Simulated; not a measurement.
# Al3Si2Tb2, PBE: a self-consistent calculation at fixed positions

Program: an electronic-structure code (development build), plane waves with its own PAW datasets. The cell is strained, with displaced atoms. It was generated, and needn't be a real material.

## Input

Lengths are in Å, energies in eV and positions fractional. Keys for the starting density, mixing and convergence are left out.

```yaml
crystal:
  lattice:
    - [0.020239, 4.050934, 0.005874]
    - [5.064038, -1.999957, -0.004133]
    - [1.269907, -0.003048, -6.491836]
  atoms:
    - { symbol: Al, position: [0.012402, 0.016014, 0.997851] }
    - { symbol: Al, position: [0.299682, 0.588196, 0.870567] }
    - { symbol: Al, position: [0.738602, 0.410369, 0.14193] }
    - { symbol: Si, position: [0.08865, 0.197222, 0.358085] }
    - { symbol: Si, position: [0.90599, 0.802205, 0.650779] }
    - { symbol: Tb, position: [0.582006, 0.243905, 0.65296] }
    - { symbol: Tb, position: [0.425527, 0.778891, 0.322796] }
kpoints:
  mp_grid: { grid: [5, 4, 3], shift: [0.5, 0.0, 0.0] }
magnetization:
  spin_polarized: false
scf:
  occupations: { method: fermi_dirac }
  lower_state_search: "off"
hamiltonian:
  pseudopotentials: { kind: paw }
  xc: pbe
basis:
  ecutwfc: 420
```

## Result

- Free energy: -22764.7802 eV per cell, -3252.1115 eV per atom (its zero depends on the PAW datasets)
- Energy extrapolated to zero smearing: -22763.9944 eV per cell
- Valence electrons: 55
- k-points at the start of the run: 31
- Spin: not polarised

Electrons near each atom are the smooth valence density's integral over a sphere (radii in Å: Al 1.40, Si 1.40, Tb 1.40). The spheres may overlap, only waves up to 11 Å⁻¹ are summed, and the values aren't ionic charges.

| Atom | Electrons |
|---|---|
| Al 1 | 2.05 |
| Al 2 | 2.11 |
| Al 3 | 2.14 |
| Si 4 | 3.54 |
| Si 5 | 3.47 |
| Tb 6 | 17.01 |
| Tb 7 | 17.00 |

Long-wave Fourier components of the smooth valence density, as its integral over the cell times exp(-iG·r), in electrons:

| h k l | d, Å | Re | Im |
|---|---|---|---|
| 0 0 1 | 6.492 | -15.8 | -1.29 |
| 0 1 0 | 4.979 | 3.86 | -0.43 |
| 0 1 1 | 4.378 | 18.0 | 0.20 |
| 1 0 0 | 3.766 | -20.2 | 0.58 |
| 1 -1 0 | 3.739 | -12.1 | -0.57 |
| 0 1 -1 | 3.628 | -21.4 | 3.52 |
| 1 0 1 | 3.361 | 0.05 | -0.14 |
| 1 -1 -1 | 3.350 | -12.0 | 0.11 |
| 0 0 2 | 3.246 | -12.0 | -1.73 |
| 1 0 -1 | 3.163 | 19.9 | -2.03 |
| 1 -1 1 | 3.140 | 23.4 | 3.22 |
| 0 1 2 | 2.995 | -19.4 | -1.84 |
| 1 1 0 | 2.581 | 7.59 | -0.78 |
| 1 -2 0 | 2.555 | 15.2 | 1.79 |

This state isn't known to be the ground state.
